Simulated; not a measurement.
# Nb5Ni4S4, r2SCAN: a self-consistent calculation at fixed positions

Program: an electronic-structure code (development build), plane waves with its own PAW datasets. The cell is a known structure type with other elements put in, at an estimated volume. It was generated, and needn't be a real material.

## Input

Lengths are in Å, energies in eV and positions fractional. Keys for the starting density, mixing and convergence are left out.

```yaml
crystal:
  lattice:
    - [0.0, 0.0, 3.589826]
    - [5.057516, -5.057516, 1.794913]
    - [5.057516, 5.057516, -1.794913]
  atoms:
    - { symbol: Nb, position: [0.5, 0.0, 0.0] }
    - { symbol: Nb, position: [0.1303, 0.065, 0.3256] }
    - { symbol: Nb, position: [0.1953, 0.6744, 0.065] }
    - { symbol: Nb, position: [0.8697, 0.935, 0.6744] }
    - { symbol: Nb, position: [0.8047, 0.3256, 0.935] }
    - { symbol: Ni, position: [0.391, 0.6943, 0.4763] }
    - { symbol: Ni, position: [0.0853, 0.5237, 0.6943] }
    - { symbol: Ni, position: [0.609, 0.3057, 0.5237] }
    - { symbol: Ni, position: [0.9147, 0.4763, 0.3057] }
    - { symbol: S, position: [0.2409, 0.2011, 0.6829] }
    - { symbol: S, position: [0.442, 0.3171, 0.2011] }
    - { symbol: S, position: [0.7591, 0.7989, 0.3171] }
    - { symbol: S, position: [0.558, 0.6829, 0.7989] }
kpoints:
  mp_grid: { grid: [5, 3, 3], shift: [0.0, 0.5, 0.5] }
magnetization:
  spin_polarized: false
scf:
  occupations: { method: fermi_dirac, width: 0.0278 }
  lower_state_search: "off"
hamiltonian:
  pseudopotentials: { kind: paw }
  xc: r2scan
basis:
  ecutwfc: 500
```

## Result

- Free energy: -49829.2627 eV per cell, -3833.0202 eV per atom (its zero depends on the PAW datasets)
- Energy extrapolated to zero smearing: -49829.2522 eV per cell
- Valence electrons: 161
- k-points at the start of the run: 23
- Spin: not polarised

Electrons near each atom are the smooth valence density's integral over a sphere (radii in Å: Nb 1.40, Ni 1.38, S 1.32). The spheres may overlap, only waves up to 11 Å⁻¹ are summed, and the values aren't ionic charges.

| Atom | Electrons |
|---|---|
| Nb 1 | 11.46 |
| Nb 2 | 11.33 |
| Nb 3 | 11.33 |
| Nb 4 | 11.33 |
| Nb 5 | 11.33 |
| Ni 6 | 18.06 |
| Ni 7 | 18.06 |
| Ni 8 | 18.06 |
| Ni 9 | 18.06 |
| S 10 | 5.78 |
| S 11 | 5.78 |
| S 12 | 5.78 |
| S 13 | 5.78 |

Long-wave Fourier components of the smooth valence density, as its integral over the cell times exp(-iG·r), in electrons:

| h k l | d, Å | Re | Im |
|---|---|---|---|
| 0 0 1 | 7.152 | -24.5 | 0.00 |
| 0 1 0 | 7.152 | -24.5 | 0.00 |
| 0 1 1 | 5.058 | 13.0 | 0.00 |
| 0 1 -1 | 5.058 | 13.0 | 0.00 |
| 0 0 2 | 3.576 | 5.85 | 0.00 |
| 0 2 0 | 3.576 | 5.85 | 0.00 |
| 1 0 0 | 3.383 | 5.14 | 0.00 |
| 1 0 -1 | 3.383 | 5.13 | 0.00 |
| 1 1 0 | 3.383 | 5.13 | 0.00 |
| 1 1 -1 | 3.383 | 5.13 | 0.00 |
| 0 1 2 | 3.199 | 9.80 | 0.00 |
| 0 1 -2 | 3.199 | 5.89 | 0.00 |
| 0 2 1 | 3.199 | 5.89 | 0.00 |
| 0 2 -1 | 3.199 | 9.80 | 0.00 |

This state isn't known to be the ground state.
